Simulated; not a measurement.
# Li4O6C2, r2SCAN: a self-consistent calculation at fixed positions

Program: an electronic-structure code (development build), plane waves with its own PAW datasets. The cell matches entry 2310703 of the Crystallography Open Database, at 0.994 times its volume per atom.

## Input

Lengths are in Å, energies in eV and positions fractional. Keys for the starting density, mixing and convergence are left out.

```yaml
crystal:
  lattice:
    - [4.18687841, 2.49515996, 0.0]
    - [4.18687841, -2.49515996, 0.0]
    - [2.57026427, 0.0, -5.63991985]
  atoms:
    - { symbol: Li, position: [0.653, 0.753, 0.16] }
    - { symbol: Li, position: [0.247, 0.347, 0.34] }
    - { symbol: Li, position: [0.347, 0.247, 0.84] }
    - { symbol: Li, position: [0.753, 0.653, 0.66] }
    - { symbol: O, position: [0.078, 0.212, 0.68] }
    - { symbol: O, position: [0.788, 0.922, 0.82] }
    - { symbol: O, position: [0.922, 0.788, 0.32] }
    - { symbol: O, position: [0.212, 0.078, 0.18] }
    - { symbol: C, position: [0.057, 0.943, 0.75] }
    - { symbol: C, position: [0.943, 0.057, 0.25] }
    - { symbol: O, position: [0.313, 0.687, 0.75] }
    - { symbol: O, position: [0.687, 0.313, 0.25] }
kpoints:
  mp_grid: { grid: [4, 4, 3], shift: [0.0, 0.0, 0.0] }
magnetization:
  spin_polarized: false
scf:
  occupations: { method: fermi_dirac }
  lower_state_search: "off"
hamiltonian:
  pseudopotentials: { kind: paw }
  xc: r2scan
basis:
  ecutwfc: 500
```

## Result

- Free energy: -4743.9182 eV per cell, -395.3265 eV per atom (its zero depends on the PAW datasets)
- Energy extrapolated to zero smearing: -4743.9182 eV per cell
- Valence electrons: 56
- k-points at the start of the run: 17
- Spin: not polarised

Electrons near each atom are the smooth valence density's integral over a sphere (radii in Å: Li 1.40, O 0.95, C 1.06). The spheres may overlap, only waves up to 11 Å⁻¹ are summed, and the values aren't ionic charges.

| Atom | Electrons |
|---|---|
| Li 1 | 3.54 |
| Li 2 | 3.54 |
| Li 3 | 3.54 |
| Li 4 | 3.54 |
| O 5 | 6.06 |
| O 6 | 6.06 |
| O 7 | 6.06 |
| O 8 | 6.06 |
| C 9 | 6.14 |
| C 10 | 6.14 |
| O 11 | 6.01 |
| O 12 | 6.01 |

Long-wave Fourier components of the smooth valence density, as its integral over the cell times exp(-iG·r), in electrons:

| h k l | d, Å | Re | Im |
|---|---|---|---|
| 0 1 0 | 4.175 | 10.1 | 0.00 |
| 1 0 0 | 4.175 | 10.1 | 0.00 |
| 1 1 0 | 3.810 | 3.00 | 0.00 |
| 0 1 1 | 3.793 | -1.76 | 0.00 |
| 1 0 1 | 3.793 | 1.76 | 0.00 |
| 0 1 -1 | 3.041 | 8.79 | 0.00 |
| 1 0 -1 | 3.041 | -8.79 | 0.00 |
| 1 1 2 | 2.918 | -24.4 | 0.00 |
| 0 0 2 | 2.820 | -26.6 | 0.00 |
| 0 1 2 | 2.630 | -8.44 | 0.00 |
| 1 0 2 | 2.630 | -8.44 | 0.00 |
| 1 -1 0 | 2.495 | 12.7 | 0.00 |
| 1 2 1 | 2.435 | -14.4 | 0.00 |
| 2 1 1 | 2.435 | 14.4 | 0.00 |

This state isn't known to be the ground state.
